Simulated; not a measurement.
# Sn2S2Ni3, PBEsol with spin-orbit coupling: a self-consistent calculation at fixed positions

Program: an electronic-structure code (development build), plane waves with its own PAW datasets. The cell matches entry 1524229 of the Crystallography Open Database, at 0.982 times its volume per atom.

## Input

Lengths are in Å, energies in eV and positions fractional. Keys for the starting density, mixing and convergence are left out.

```yaml
crystal:
  lattice:
    - [5.37051922, 0.0, 0.0]
    - [2.62987489, 4.68254815, 0.0]
    - [2.62987489, 1.53923414, 4.4223304]
  atoms:
    - { symbol: Sn, position: [0.5, 0.5, 0.5] }
    - { symbol: S, position: [0.215, 0.215, 0.215] }
    - { symbol: S, position: [0.785, 0.785, 0.785] }
    - { symbol: Sn, position: [0.0, 0.0, 0.0] }
    - { symbol: Ni, position: [0.0, 0.5, 0.5], spin: 2, spin_axis: [0.48969, 0.28661, 0.82345] }
    - { symbol: Ni, position: [0.5, 0.0, 0.5], spin: 2, spin_axis: [0.48969, 0.28661, 0.82345] }
    - { symbol: Ni, position: [0.5, 0.5, 0.0], spin: 2, spin_axis: [0.48969, 0.28661, 0.82345] }
kpoints:
  mp_grid: { grid: [4, 4, 4], shift: [0.0, 0.0, 0.0] }
magnetization:
  noncollinear: true
  spin_orbit: true
scf:
  occupations: { method: fermi_dirac }
hamiltonian:
  pseudopotentials: { kind: paw_fr }
  xc: pbesol
basis:
  ecutwfc: 420
```

## Result

- Free energy: -31092.5156 eV per cell, -4441.7879 eV per atom (its zero depends on the PAW datasets)
- Energy extrapolated to zero smearing: -31092.4467 eV per cell
- Valence electrons: 94
- k-points at the start of the run: 24
- Spin: spinor wavefunctions, with every site's spin moment under 0.01 μB

Electrons near each atom are the smooth valence density's integral over a sphere (radii in Å: Sn 1.40, S 1.32, Ni 1.38). The spheres may overlap, only waves up to 11 Å⁻¹ are summed, and the values aren't ionic charges.

| Atom | Electrons |
|---|---|
| Sn 1 | 12.27 |
| S 2 | 5.51 |
| S 3 | 5.51 |
| Sn 4 | 12.30 |
| Ni 5 | 18.07 |
| Ni 6 | 18.07 |
| Ni 7 | 18.07 |

Long-wave Fourier components of the smooth valence density, as its integral over the cell times exp(-iG·r), in electrons:

| h k l | d, Å | Re | Im |
|---|---|---|---|
| 0 0 1 | 4.422 | -13.9 | 0.00 |
| 0 1 0 | 4.422 | -13.9 | 0.00 |
| 1 0 0 | 4.422 | -13.9 | 0.00 |
| 1 1 1 | 4.362 | 41.9 | 0.00 |
| 1 1 0 | 3.817 | -2.06 | 0.00 |
| 1 0 1 | 3.817 | -2.06 | 0.00 |
| 0 1 1 | 3.817 | -2.06 | 0.00 |
| 0 1 -1 | 2.713 | 6.06 | 0.00 |
| 1 0 -1 | 2.713 | 6.06 | 0.00 |
| 1 -1 0 | 2.713 | 6.06 | 0.00 |
| 1 1 2 | 2.685 | 4.43 | 0.00 |
| 1 2 1 | 2.685 | 4.43 | 0.00 |
| 2 1 1 | 2.685 | 4.43 | 0.00 |
| 1 1 -1 | 2.312 | 35.6 | 0.00 |

This state isn't known to be the ground state.
